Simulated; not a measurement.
# O4Cs4Fe4, PBE +U: a self-consistent calculation at fixed positions

Program: an electronic-structure code (development build), plane waves with its own PAW datasets. The cell is a known structure type with other elements put in, at an estimated volume. It was generated, and needn't be a real material.

## Input

Lengths are in Å, energies in eV and positions fractional. Keys for the starting density, mixing and convergence are left out.

```yaml
crystal:
  lattice:
    - [-5.06880714, 0.0, 5.87905796]
    - [0.0, 5.10169493, 8.81858694]
    - [-5.06880714, 5.10169493, 2.93952898]
  atoms:
    - { symbol: O, position: [0.07475, 0.05895, 0.67525] }
    - { symbol: O, position: [0.57475, 0.55895, 0.17525] }
    - { symbol: O, position: [0.42605, 0.44185, 0.82395] }
    - { symbol: O, position: [0.92605, 0.94185, 0.32395] }
    - { symbol: Cs, position: [0.38375, 0.28875, 0.36625] }
    - { symbol: Cs, position: [0.88375, 0.78875, 0.86625] }
    - { symbol: Cs, position: [0.11625, 0.21125, 0.13375] }
    - { symbol: Cs, position: [0.61625, 0.71125, 0.63375] }
    - { symbol: Fe, position: [0.0031, 0.0031, 0.9969], spin: 4.0 }
    - { symbol: Fe, position: [0.5031, 0.5031, 0.4969], spin: 4.0 }
    - { symbol: Fe, position: [0.2531, 0.7531, 0.2469], spin: -4.0 }
    - { symbol: Fe, position: [0.7531, 0.2531, 0.7469], spin: -4.0 }
kpoints:
  mp_grid: { grid: [4, 3, 4], shift: [0.5, 0.0, 0.0] }
magnetization:
  spin_polarized: true
scf:
  occupations: { method: fermi_dirac }
hamiltonian:
  pseudopotentials: { kind: paw }
  xc: pbe
  hubbard: { projectors: atomic, sites: [{ species: Fe, l: d, u_eff: 1.46 }] }
basis:
  ecutwfc: 420
```

## Result

- Free energy: -42872.3950 eV per cell, -3572.6996 eV per atom (its zero depends on the PAW datasets)
- Energy extrapolated to zero smearing: -42872.3930 eV per cell
- Valence electrons: 124
- k-points at the start of the run: 24
- Spin: collinear
- Total spin moment of the cell: about 0.0 μB

Electrons near each atom are the smooth valence density's integral over a sphere (radii in Å: O 0.95, Cs 1.40, Fe 1.40). The spheres may overlap, only waves up to 11 Å⁻¹ are summed, and the values aren't ionic charges. The spin moments are the program's own, from other spheres that don't overlap.

| Atom | Electrons | Spin moment, μB |
|---|---|---|
| O 1 | 5.67 | 0.00 |
| O 2 | 5.67 | 0.00 |
| O 3 | 5.67 | 0.00 |
| O 4 | 5.67 | 0.00 |
| Cs 5 | 6.71 | 0.00 |
| Cs 6 | 6.71 | 0.00 |
| Cs 7 | 6.71 | 0.00 |
| Cs 8 | 6.71 | 0.00 |
| Fe 9 | 16.00 | 2.44 |
| Fe 10 | 16.00 | 2.44 |
| Fe 11 | 16.00 | -2.44 |
| Fe 12 | 16.00 | -2.44 |

Long-wave Fourier components of the smooth valence density, as its integral over the cell times exp(-iG·r), in electrons:

| h k l | d, Å | Re | Im |
|---|---|---|---|
| 0 1 1 | 5.102 | 40.4 | 0.00 |
| 1 1 0 | 5.094 | 59.9 | -2.27 |
| 1 2 1 | 5.094 | 59.9 | -2.27 |
| 1 1 2 | 3.596 | -33.2 | 0.00 |
| 1 -1 0 | 3.596 | 33.2 | 0.00 |
| 0 1 -1 | 3.593 | -0.20 | 0.06 |
| 0 2 0 | 3.593 | 0.19 | -0.06 |
| 2 1 1 | 3.593 | 0.24 | -0.06 |
| 2 2 2 | 3.593 | -0.24 | 0.06 |
| 1 0 -1 | 2.944 | 42.0 | -1.69 |
| 1 3 2 | 2.944 | 42.0 | -1.69 |
| 2 3 1 | 2.939 | 73.7 | -3.66 |
| 0 2 2 | 2.551 | 22.6 | 0.00 |
| 2 2 0 | 2.547 | 34.7 | -3.16 |

This state isn't known to be the ground state.
